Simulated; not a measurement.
# C2NH5, r2SCAN: a self-consistent calculation at fixed positions

Program: an electronic-structure code (development build), plane waves with its own PAW datasets. The system is an isolated atom, molecule or cluster in a periodic box.

## Input

Lengths are in Å, energies in eV and positions fractional. Keys for the starting density, mixing and convergence are left out.

```yaml
crystal:
  lattice:
    - [8.934635, 0.0, 0.0]
    - [0.0, 11.274848, 0.0]
    - [0.0, 0.0, 9.545263]
  atoms:
    - { symbol: C, position: [0.534794016, 0.602965692, 0.45808143] }
    - { symbol: "N", position: [0.500782438, 0.494826143, 0.413423313] }
    - { symbol: C, position: [0.482342937, 0.399881694, 0.521215148] }
    - { symbol: H, position: [0.549173356, 0.617488012, 0.569776062] }
    - { symbol: H, position: [0.553538631, 0.671016024, 0.388595314] }
    - { symbol: H, position: [0.584846585, 0.373479305, 0.556692672] }
    - { symbol: H, position: [0.415936969, 0.433759371, 0.611404686] }
    - { symbol: H, position: [0.415153415, 0.328983976, 0.470640229] }
kpoints:
  mp_grid: { grid: [1, 1, 1], shift: [0.0, 0.0, 0.0] }
magnetization:
  spin_polarized: false
scf:
  occupations: { method: fermi_dirac, width: 0.0129 }
  lower_state_search: "off"
hamiltonian:
  pseudopotentials: { kind: paw }
  xc: r2scan
basis:
  ecutwfc: 500
```

## Result

- Free energy: -967.3958 eV per cell, -120.9245 eV per atom (its zero depends on the PAW datasets)
- Energy extrapolated to zero smearing: -967.3958 eV per cell
- Valence electrons: 18
- k-points at the start of the run: 1
- Spin: not polarised

Electrons near each atom are the smooth valence density's integral over a sphere (radii in Å: C 1.06, N 1.02, H 0.66). The spheres may overlap, only waves up to 11 Å⁻¹ are summed, and the values aren't ionic charges.

| Atom | Electrons |
|---|---|
| C 1 | 4.69 |
| N 2 | 5.25 |
| C 3 | 4.68 |
| H 4 | 0.89 |
| H 5 | 0.96 |
| H 6 | 0.97 |
| H 7 | 0.86 |
| H 8 | 0.86 |

Long-wave Fourier components of the smooth valence density, as its integral over the cell times exp(-iG·r), in electrons:

| h k l | d, Å | Re | Im |
|---|---|---|---|
| 0 1 0 | 11.275 | -14.3 | -0.58 |
| 0 0 1 | 9.545 | -15.6 | -2.56 |
| 1 0 0 | 8.935 | -16.4 | 0.50 |
| 0 1 1 | 7.285 | 13.6 | 2.93 |
| 0 1 -1 | 7.285 | 11.0 | -1.59 |
| 1 1 0 | 7.003 | 11.8 | 0.11 |
| 1 -1 0 | 7.003 | 14.5 | -0.77 |
| 1 0 1 | 6.523 | 14.6 | 2.02 |
| 1 0 -1 | 6.523 | 13.9 | -2.92 |
| 1 1 1 | 5.646 | -11.6 | -2.19 |
| 1 1 -1 | 5.646 | -8.63 | 1.78 |
| 1 -1 1 | 5.646 | -11.7 | -1.55 |
| 1 -1 -1 | 5.646 | -13.4 | 3.25 |
| 0 2 0 | 5.637 | 6.31 | 0.97 |

This state isn't known to be the ground state.
